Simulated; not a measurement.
# Sm2H4, a composed functional: a self-consistent calculation at fixed positions

Program: an electronic-structure code (development build), plane waves with its own PAW datasets. The cell is strained, with displaced atoms. It was generated, and needn't be a real material.

## Input

Lengths are in Å, energies in eV and positions fractional. Keys for the starting density, mixing and convergence are left out.

```yaml
crystal:
  lattice:
    - [-2.705918, 5.484839, 2.683727]
    - [2.7615, 0.030846, 2.677616]
    - [2.802402, 2.79569, -0.010056]
  atoms:
    - { symbol: Sm, position: [0.016874, 0.952417, 0.05733] }
    - { symbol: Sm, position: [0.511009, 0.584608, 0.931534] }
    - { symbol: H, position: [0.125831, 0.324819, 0.292057] }
    - { symbol: H, position: [0.604527, 0.893202, 0.187174] }
    - { symbol: H, position: [0.367873, 0.084381, 0.707402] }
    - { symbol: H, position: [0.895258, 0.645778, 0.730408] }
kpoints:
  mp_grid: { grid: [3, 6, 6], shift: [0.0, 0.0, 0.0] }
magnetization:
  spin_polarized: false
scf:
  occupations: { method: fermi_dirac }
  lower_state_search: standard
hamiltonian:
  pseudopotentials: { kind: paw }
  xc: { exchange: r2scan, correlation: pbe }
basis:
  ecutwfc: 500
```

## Result

- Free energy: -16572.3944 eV per cell, -2762.0657 eV per atom (its zero depends on the PAW datasets)
- Energy extrapolated to zero smearing: -16572.2282 eV per cell
- Valence electrons: 36
- k-points at the start of the run: 56
- Spin: not polarised

Electrons near each atom are the smooth valence density's integral over a sphere (radii in Å: Sm 1.40, H 0.66). The spheres may overlap, only waves up to 11 Å⁻¹ are summed, and the values aren't ionic charges.

| Atom | Electrons |
|---|---|
| Sm 1 | 13.69 |
| Sm 2 | 13.72 |
| H 3 | 0.69 |
| H 4 | 0.69 |
| H 5 | 0.71 |
| H 6 | 0.69 |

Long-wave Fourier components of the smooth valence density, as the integral over the cell of the density times exp(-iG·r), in electrons:

| h k l | d, Å | Re | Im |
|---|---|---|---|
| 1 0 0 | 6.274 | -0.02 | -0.73 |
| 1 0 1 | 3.348 | -0.78 | -7.08 |
| 0 1 1 | 3.345 | -0.25 | 0.77 |
| 0 1 0 | 3.245 | 1.38 | 7.51 |
| 0 0 1 | 3.194 | 16.8 | 0.68 |
| 1 1 1 | 3.178 | 18.1 | -2.99 |
| 2 0 0 | 3.137 | 18.2 | -3.14 |
| 1 -1 0 | 3.132 | 16.3 | 0.41 |
| 1 -1 -1 | 2.767 | 13.1 | 0.51 |
| 2 0 1 | 2.761 | 11.6 | -2.49 |
| 1 1 0 | 2.684 | 11.2 | -3.20 |
| 1 0 -1 | 2.518 | 0.37 | 5.53 |
| 2 1 1 | 2.504 | -0.09 | -0.88 |
| 2 -1 0 | 2.502 | -0.02 | -6.52 |

This state isn't known to be the ground state. Spin polarisation was switched off, and a magnetic state may lie much lower.
